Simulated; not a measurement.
# Bi2Fe2O6, PBE: a self-consistent calculation at fixed positions

Program: an electronic-structure code (development build), plane waves with its own PAW datasets. The cell matches entry 2102915 of the Crystallography Open Database, at 0.996 times its volume per atom.

## Input

Lengths are in Å, energies in eV and positions fractional. Keys for the starting density, mixing and convergence are left out.

```yaml
crystal:
  lattice:
    - [2.79611119, 1.61434004, 4.6412638]
    - [-2.79611119, 1.61434004, 4.6412638]
    - [0.0, -3.22868007, 4.6412638]
  atoms:
    - { symbol: Bi, position: [0.0, 0.0, 0.0] }
    - { symbol: Bi, position: [0.5, 0.5, 0.5] }
    - { symbol: Fe, position: [0.22153, 0.22153, 0.22153] }
    - { symbol: Fe, position: [0.72153, 0.72153, 0.72153] }
    - { symbol: O, position: [0.40139, 0.52219, 0.93599] }
    - { symbol: O, position: [0.93599, 0.40139, 0.52219] }
    - { symbol: O, position: [0.52219, 0.93599, 0.40139] }
    - { symbol: O, position: [0.43599, 0.02219, 0.90139] }
    - { symbol: O, position: [0.02219, 0.90139, 0.43599] }
    - { symbol: O, position: [0.90139, 0.43599, 0.02219] }
kpoints:
  mp_grid: { grid: [4, 4, 4], shift: [0.0, 0.0, 0.0] }
magnetization:
  spin_polarized: true
scf:
  occupations: { method: gaussian, width: 0.0131 }
hamiltonian:
  pseudopotentials: { kind: paw }
  xc: pbe
basis:
  ecutwfc: 420
```

## Result

- Free energy: -37155.9561 eV per cell, -3715.5956 eV per atom (its zero depends on the PAW datasets)
- Energy extrapolated to zero smearing: -37155.9561 eV per cell
- Valence electrons: 98
- k-points at the start of the run: 36 (the crystal's symmetry wasn't imposed)
- Spin: collinear
- Total spin moment of the cell: about 0.0 μB

Electrons near each atom are the smooth valence density's integral over a sphere (radii in Å: Bi 1.40, Fe 1.40, O 0.95). The spheres may overlap, only waves up to 11 Å⁻¹ are summed, and the values aren't ionic charges. The spin moments are the program's own, from other spheres that don't overlap.

| Atom | Electrons | Spin moment, μB |
|---|---|---|
| Bi 1 | 12.62 | 0.00 |
| Bi 2 | 12.62 | 0.00 |
| Fe 3 | 15.91 | -3.47 |
| Fe 4 | 15.91 | 3.47 |
| O 5 | 5.66 | -0.07 |
| O 6 | 5.66 | -0.07 |
| O 7 | 5.66 | -0.07 |
| O 8 | 5.66 | 0.07 |
| O 9 | 5.66 | 0.07 |
| O 10 | 5.66 | 0.07 |

Long-wave Fourier components of the smooth valence density, as its integral over the cell times exp(-iG·r), in electrons:

| h k l | d, Å | Re | Im |
|---|---|---|---|
| 1 1 0 | 3.976 | -10.2 | -15.6 |
| 0 1 1 | 3.976 | -10.2 | -15.6 |
| 1 0 1 | 3.976 | -10.2 | -15.6 |
| 1 1 2 | 2.827 | 26.6 | 8.20 |
| 1 2 1 | 2.827 | 26.6 | 8.20 |
| 2 1 1 | 2.827 | 26.6 | 8.20 |
| 0 1 -1 | 2.796 | 26.6 | 0.00 |
| 1 0 -1 | 2.796 | 26.6 | 0.00 |
| 1 -1 0 | 2.796 | 26.6 | 0.00 |
| 1 2 0 | 2.395 | -8.26 | 6.73 |
| 2 1 0 | 2.395 | 8.26 | -6.73 |
| 1 0 2 | 2.395 | 8.26 | -6.73 |
| 0 1 2 | 2.395 | -8.26 | 6.73 |
| 0 2 1 | 2.395 | 8.26 | -6.73 |

This state isn't known to be the ground state.
